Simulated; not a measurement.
# Si6Er3, a composed functional: a self-consistent calculation at fixed positions

Program: an electronic-structure code (development build), plane waves with its own PAW datasets. The cell is a known structure type with other elements put in, then strained and with its atoms displaced. It was generated, and needn't be a real material.

## Input

Lengths are in Å, energies in eV and positions fractional. Keys for the starting density, mixing and convergence are left out.

```yaml
crystal:
  lattice:
    - [4.855678, 0.00751, -0.035965]
    - [-2.421335, 4.295131, 0.009616]
    - [-0.04937, -0.013262, 6.854632]
  atoms:
    - { symbol: Si, position: [0.141314, 0.32713, 0.499497] }
    - { symbol: Si, position: [0.782901, 0.153283, 0.83037] }
    - { symbol: Si, position: [0.70967, 0.877403, 0.172723] }
    - { symbol: Si, position: [0.84709, 0.658254, 0.447338] }
    - { symbol: Si, position: [0.234024, 0.810738, 0.857441] }
    - { symbol: Si, position: [0.324232, 0.183101, 0.180988] }
    - { symbol: Er, position: [0.522241, 0.013237, 0.51266] }
    - { symbol: Er, position: [0.531173, 0.47217, 0.819874] }
    - { symbol: Er, position: [0.977763, 0.537446, 0.147361] }
kpoints:
  mp_grid: { grid: [4, 4, 3], shift: [0.0, 0.5, 0.5] }
magnetization:
  spin_polarized: false
scf:
  occupations: { method: fermi_dirac, width: 0.0289 }
  lower_state_search: "off"
hamiltonian:
  pseudopotentials: { kind: paw }
  xc:
    exchange: { pbe: { weight: 1.0, kappa: 1.082, mu: 0.1008 } }
    correlation: lda
basis:
  ecutwfc: 420
```

## Result

- Free energy: -39798.9576 eV per cell, -4422.1064 eV per atom (its zero depends on the PAW datasets)
- Energy extrapolated to zero smearing: -39798.8911 eV per cell
- Valence electrons: 90
- k-points at the start of the run: 24
- Spin: not polarised

Electrons near each atom are the smooth valence density's integral over a sphere (radii in Å: Si 1.40, Er 1.40). The spheres may overlap, only waves up to 11 Å⁻¹ are summed, and the values aren't ionic charges.

| Atom | Electrons |
|---|---|
| Si 1 | 3.45 |
| Si 2 | 3.79 |
| Si 3 | 3.57 |
| Si 4 | 3.66 |
| Si 5 | 3.68 |
| Si 6 | 3.46 |
| Er 7 | 20.60 |
| Er 8 | 20.51 |
| Er 9 | 20.78 |

Long-wave Fourier components of the smooth valence density, as its integral over the cell times exp(-iG·r), in electrons:

| h k l | d, Å | Re | Im |
|---|---|---|---|
| 0 0 1 | 6.854 | 0.76 | 2.20 |
| 0 1 0 | 4.299 | -14.6 | -0.75 |
| 1 0 0 | 4.233 | -15.4 | 8.59 |
| 1 -1 0 | 4.222 | -16.9 | -11.1 |
| 0 1 -1 | 3.648 | -35.1 | 3.45 |
| 0 1 1 | 3.635 | -23.4 | 2.26 |
| 1 0 -1 | 3.625 | 17.6 | 27.9 |
| 1 -1 -1 | 3.612 | 12.0 | -27.3 |
| 1 0 1 | 3.578 | 15.9 | -27.1 |
| 1 -1 1 | 3.578 | 11.1 | 13.5 |
| 0 0 2 | 3.427 | 0.80 | -4.19 |
| 0 1 -2 | 2.685 | 19.8 | -0.24 |
| 1 0 -2 | 2.683 | -7.19 | 19.2 |
| 1 -1 -2 | 2.675 | -16.9 | -16.8 |

This state isn't known to be the ground state.
